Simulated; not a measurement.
# Hf2Ir6, a composed functional: a self-consistent calculation at fixed positions

Program: an electronic-structure code (development build), plane waves with its own PAW datasets. The cell is a slab in vacuum. It was generated, and needn't be a real material.

## Input

Lengths are in Å, energies in eV and positions fractional. Keys for the starting density, mixing and convergence are left out.

```yaml
crystal:
  lattice:
    - [4.000209, 0.0, 0.0]
    - [-0.010372, -5.686434, 0.0]
    - [0.0, 0.0, 21.43654248]
  atoms:
    - { symbol: Hf, position: [0.920244, 0.91948, 0.39651917] }
    - { symbol: Hf, position: [0.017596, 0.368912, 0.55615208] }
    - { symbol: Ir, position: [0.374894, 0.667623, 0.47896773] }
    - { symbol: Ir, position: [0.500771, 0.054004, 0.59864452] }
    - { symbol: Ir, position: [0.980527, 0.381049, 0.40256474] }
    - { symbol: Ir, position: [0.986492, 0.898073, 0.53475334] }
    - { symbol: Ir, position: [0.527627, 0.126093, 0.47691062] }
    - { symbol: Ir, position: [0.480404, 0.609152, 0.60348083] }
kpoints:
  mp_grid: { grid: [5, 3, 1], shift: [0.5, 0.5, 0.0] }
magnetization:
  spin_polarized: false
scf:
  occupations: { method: fermi_dirac, width: 0.0296 }
  lower_state_search: "off"
hamiltonian:
  pseudopotentials: { kind: paw }
  xc:
    exchange: { pbe: { weight: 1.0, kappa: 1.203, mu: 0.1481 } }
    correlation: pbe
efield:
  axis: 3
  dipole_correction: true
  amplitude: -0.178
basis:
  ecutwfc: 420
```

## Result

- Free energy: -102208.6311 eV per cell, -12776.0789 eV per atom (its zero depends on the PAW datasets)
- Energy extrapolated to zero smearing: -102208.6193 eV per cell
- Valence electrons: 154
- k-points at the start of the run: 8
- Spin: not polarised

Electrons near each atom are the smooth valence density's integral over a sphere (radii in Å: Hf 1.40, Ir 1.40). The spheres may overlap, only waves up to 11 Å⁻¹ are summed, and the values aren't ionic charges.

| Atom | Electrons |
|---|---|
| Hf 1 | 23.85 |
| Hf 2 | 24.16 |
| Ir 3 | 16.03 |
| Ir 4 | 16.01 |
| Ir 5 | 15.67 |
| Ir 6 | 16.27 |
| Ir 7 | 16.03 |
| Ir 8 | 15.97 |

Long-wave Fourier components of the smooth valence density, as its integral over the cell times exp(-iG·r), in electrons:

| h k l | d, Å | Re | Im |
|---|---|---|---|
| 0 0 1 | 21.436 | -135 | 2.65 |
| 0 0 2 | 10.718 | 86.9 | -5.86 |
| 0 0 3 | 7.146 | -29.1 | 9.66 |
| 0 1 0 | 5.686 | 10.6 | -0.52 |
| 0 1 1 | 5.496 | -6.65 | -6.97 |
| 0 1 -1 | 5.496 | -11.1 | 9.00 |
| 0 0 4 | 5.359 | -16.6 | -13.4 |
| 0 1 2 | 5.023 | 0.08 | 10.8 |
| 0 1 -2 | 5.023 | 9.03 | -14.9 |
| 0 1 3 | 4.449 | 6.72 | -10.6 |
| 0 1 -3 | 4.449 | -6.36 | 15.4 |
| 0 0 5 | 4.287 | 37.8 | 15.7 |
| 1 0 0 | 4.000 | 16.9 | 1.84 |
| 1 0 1 | 3.932 | -7.21 | -19.7 |

This state isn't known to be the ground state.
